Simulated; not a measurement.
# Hg2Se6Tb2Zn2, PBE: a self-consistent calculation at fixed positions

Program: an electronic-structure code (development build), plane waves with its own PAW datasets. The cell is a known structure type with other elements put in, at an estimated volume. It was generated, and needn't be a real material.

## Input

Lengths are in Å, energies in eV and positions fractional. Keys for the starting density, mixing and convergence are left out.

```yaml
crystal:
  lattice:
    - [3.980566, 0.0, 0.0]
    - [1.990283, -7.567717, 0.0]
    - [0.0, 0.0, -10.512247]
  atoms:
    - { symbol: Hg, position: [0.74084, 0.51832, 0.75] }
    - { symbol: Hg, position: [0.25916, 0.48168, 0.25] }
    - { symbol: Se, position: [0.05454, 0.89092, 0.75] }
    - { symbol: Se, position: [0.94546, 0.10908, 0.25] }
    - { symbol: Tb, position: [0.0, 0.0, 0.0] }
    - { symbol: Tb, position: [0.0, 0.0, 0.5] }
    - { symbol: Se, position: [0.38086, 0.23828, 0.94094] }
    - { symbol: Se, position: [0.61914, 0.76172, 0.44094] }
    - { symbol: Se, position: [0.61914, 0.76172, 0.05906] }
    - { symbol: Se, position: [0.38086, 0.23828, 0.55906] }
    - { symbol: Zn, position: [0.45975, 0.0805, 0.75] }
    - { symbol: Zn, position: [0.54025, 0.9195, 0.25] }
kpoints:
  mp_grid: { grid: [5, 3, 2], shift: [0.5, 0.0, 0.0] }
magnetization:
  spin_polarized: false
scf:
  occupations: { method: fermi_dirac }
  lower_state_search: "off"
hamiltonian:
  pseudopotentials: { kind: paw }
  xc: pbe
basis:
  ecutwfc: 420
```

## Result

- Free energy: -86966.4403 eV per cell, -7247.2034 eV per atom (its zero depends on the PAW datasets)
- Energy extrapolated to zero smearing: -86965.6843 eV per cell
- Valence electrons: 198
- k-points at the start of the run: 16
- Spin: not polarised

Electrons near each atom are the smooth valence density's integral over a sphere (radii in Å: Hg 1.40, Se 1.40, Tb 1.40, Zn 1.40). The spheres may overlap, only waves up to 11 Å⁻¹ are summed, and the values aren't ionic charges.

| Atom | Electrons |
|---|---|
| Hg 1 | 18.43 |
| Hg 2 | 18.43 |
| Se 3 | 15.14 |
| Se 4 | 15.14 |
| Tb 5 | 17.00 |
| Tb 6 | 17.00 |
| Se 7 | 15.04 |
| Se 8 | 15.04 |
| Se 9 | 15.04 |
| Se 10 | 15.04 |
| Zn 11 | 11.56 |
| Zn 12 | 11.56 |

Long-wave Fourier components of the smooth valence density, as its integral over the cell times exp(-iG·r), in electrons:

| h k l | d, Å | Re | Im |
|---|---|---|---|
| 0 1 0 | 7.568 | 44.8 | 0.00 |
| 0 1 1 | 6.142 | 9.03 | 0.00 |
| 0 1 -1 | 6.142 | -9.03 | 0.00 |
| 0 0 2 | 5.256 | -10.1 | 0.00 |
| 0 1 2 | 4.317 | 25.6 | 0.00 |
| 0 1 -2 | 4.317 | 25.6 | 0.00 |
| 1 0 0 | 3.850 | -5.80 | 0.00 |
| 1 1 0 | 3.850 | -5.80 | 0.00 |
| 0 2 0 | 3.784 | 21.7 | 0.00 |
| 1 0 1 | 3.615 | -3.89 | 0.00 |
| 1 0 -1 | 3.615 | 3.89 | 0.00 |
| 1 1 1 | 3.615 | 3.89 | 0.00 |
| 1 1 -1 | 3.615 | -3.89 | 0.00 |
| 0 2 1 | 3.560 | 1.03 | 0.00 |

This state isn't known to be the ground state.
